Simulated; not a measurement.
# Mg3NF3, PBE: a self-consistent calculation at fixed positions

Program: an electronic-structure code (development build), plane waves with its own PAW datasets. The cell is strained, with displaced atoms. It was generated, and needn't be a real material.

## Input

Lengths are in Å, energies in eV and positions fractional. Keys for the starting density, mixing and convergence are left out.

```yaml
crystal:
  lattice:
    - [4.03547, 0.136478, -0.052635]
    - [0.136478, 4.25883, -0.081923]
    - [-0.052635, -0.081923, 4.39707]
  atoms:
    - { symbol: Mg, position: [0.005599, 0.506957, 0.459766] }
    - { symbol: Mg, position: [0.516337, 0.996253, 0.458219] }
    - { symbol: Mg, position: [0.51078, 0.485277, 0.99232] }
    - { symbol: "N", position: [0.487707, 0.475672, 0.507482] }
    - { symbol: F, position: [0.47721, 0.047092, 0.004111] }
    - { symbol: F, position: [0.984725, 0.51088, 0.024944] }
    - { symbol: F, position: [0.984686, 0.993539, 0.484582] }
kpoints:
  mp_grid: { grid: [5, 4, 4], shift: [0.0, 0.0, 0.5] }
magnetization:
  spin_polarized: false
scf:
  occupations: { method: fermi_dirac }
  lower_state_search: "off"
hamiltonian:
  pseudopotentials: { kind: paw }
  xc: pbe
basis:
  ecutwfc: 420
```

## Result

- Free energy: -8589.0354 eV per cell, -1227.0051 eV per atom (its zero depends on the PAW datasets)
- Energy extrapolated to zero smearing: -8589.0354 eV per cell
- Valence electrons: 56
- k-points at the start of the run: 40
- Spin: not polarised

Electrons near each atom are the smooth valence density's integral over a sphere (radii in Å: Mg 1.40, N 1.02, F 0.96). The spheres may overlap, only waves up to 11 Å⁻¹ are summed, and the values aren't ionic charges.

| Atom | Electrons |
|---|---|
| Mg 1 | 9.89 |
| Mg 2 | 9.77 |
| Mg 3 | 9.80 |
| N 4 | 5.00 |
| F 5 | 6.77 |
| F 6 | 6.79 |
| F 7 | 6.79 |

Long-wave Fourier components of the smooth valence density, as its integral over the cell times exp(-iG·r), in electrons:

| h k l | d, Å | Re | Im |
|---|---|---|---|
| 0 0 1 | 4.394 | -5.91 | -5.32 |
| 0 1 0 | 4.250 | -6.48 | -2.05 |
| 1 0 0 | 4.028 | -6.09 | 1.04 |
| 0 1 -1 | 3.112 | -9.32 | -1.71 |
| 1 1 0 | 3.023 | -8.96 | 3.62 |
| 1 0 -1 | 3.004 | -9.16 | 1.21 |
| 0 1 1 | 3.000 | -8.80 | -2.42 |
| 1 0 1 | 2.936 | -8.64 | -2.16 |
| 1 -1 0 | 2.833 | -8.23 | -3.44 |
| 1 1 -1 | 2.543 | 1.24 | -5.88 |
| 1 1 1 | 2.442 | 2.09 | 2.63 |
| 1 -1 1 | 2.390 | 2.30 | -0.53 |
| 1 -1 -1 | 2.372 | 2.16 | -8.69 |
| 0 0 2 | 2.197 | 32.2 | 5.66 |

This state isn't known to be the ground state.
